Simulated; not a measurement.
# Zn2P2S6, a composed functional: a self-consistent calculation at fixed positions

Program: an electronic-structure code (development build), plane waves with its own PAW datasets. The cell is a known structure type with other elements put in, then strained and with its atoms displaced. It was generated, and needn't be a real material.

## Input

Lengths are in Å, energies in eV and positions fractional. Keys for the starting density, mixing and convergence are left out.

```yaml
crystal:
  lattice:
    - [2.996121, 5.361736, -0.107131]
    - [-3.091301, 5.416687, -0.055621]
    - [-3.113341, 1.725795, 6.18359]
  atoms:
    - { symbol: Zn, position: [0.341456, 0.333241, 0.996686] }
    - { symbol: Zn, position: [0.673281, 0.666341, 0.010423] }
    - { symbol: P, position: [0.057752, 0.878492, 0.16462] }
    - { symbol: P, position: [0.942362, 0.116935, 0.834846] }
    - { symbol: S, position: [0.772682, 0.125019, 0.270403] }
    - { symbol: S, position: [0.096493, 0.504429, 0.266564] }
    - { symbol: S, position: [0.396164, 0.849019, 0.263589] }
    - { symbol: S, position: [0.232009, 0.864766, 0.743685] }
    - { symbol: S, position: [0.901873, 0.494056, 0.742427] }
    - { symbol: S, position: [0.611266, 0.149964, 0.747912] }
kpoints:
  mp_grid: { grid: [2, 2, 2], shift: [0, 0, 0] }
magnetization:
  spin_polarized: false
scf:
  occupations: { method: fermi_dirac }
hamiltonian:
  pseudopotentials: { kind: paw }
  xc:
    exchange: pbe
    correlation: pbe
    exx: { coeff: 0.184, omega: 0.283 }
basis:
  ecutwfc: 420
```

## Result

The hybrid ran on the mesh above. Its free energy and density were then corrected to a 4×4×3 mesh, by adding the change that a PBE run showed between the two meshes.

- Free energy: -13568.1815 eV per cell, -1356.8182 eV per atom (its zero depends on the PAW datasets)
- Valence electrons: 70
- k-points at the start of the run: 8
- Spin: not polarised

Electrons near each atom are the smooth valence density's integral over a sphere (radii in Å: Zn 1.40, P 1.39, S 1.32). The spheres may overlap, only waves up to 11 Å⁻¹ are summed, and the values aren't ionic charges.

| Atom | Electrons |
|---|---|
| Zn 1 | 10.93 |
| Zn 2 | 10.93 |
| P 3 | 5.65 |
| P 4 | 5.81 |
| S 5 | 5.40 |
| S 6 | 5.45 |
| S 7 | 5.39 |
| S 8 | 5.45 |
| S 9 | 5.42 |
| S 10 | 5.49 |

Long-wave Fourier components of the smooth valence density, as its integral over the cell times exp(-iG·r), in electrons:

| h k l | d, Å | Re | Im |
|---|---|---|---|
| 0 0 1 | 6.182 | 23.3 | -0.42 |
| 1 1 0 | 5.217 | -3.34 | 0.59 |
| 0 1 1 | 5.132 | -2.11 | 0.12 |
| 1 0 0 | 5.019 | -2.66 | 0.66 |
| 1 0 -1 | 4.635 | -4.50 | 0.20 |
| 0 1 0 | 4.628 | -3.16 | 0.22 |
| 1 1 1 | 4.596 | -4.24 | 1.05 |
| 1 1 -1 | 3.570 | -8.88 | -0.11 |
| 0 1 2 | 3.501 | -8.07 | 0.54 |
| 1 0 1 | 3.426 | -9.05 | 0.54 |
| 1 2 1 | 3.118 | 12.0 | -0.79 |
| 0 0 2 | 3.091 | -0.69 | 0.39 |
| 1 0 -2 | 3.075 | -11.0 | -0.10 |
| 2 1 0 | 3.068 | 12.4 | -1.36 |

This state isn't known to be the ground state.
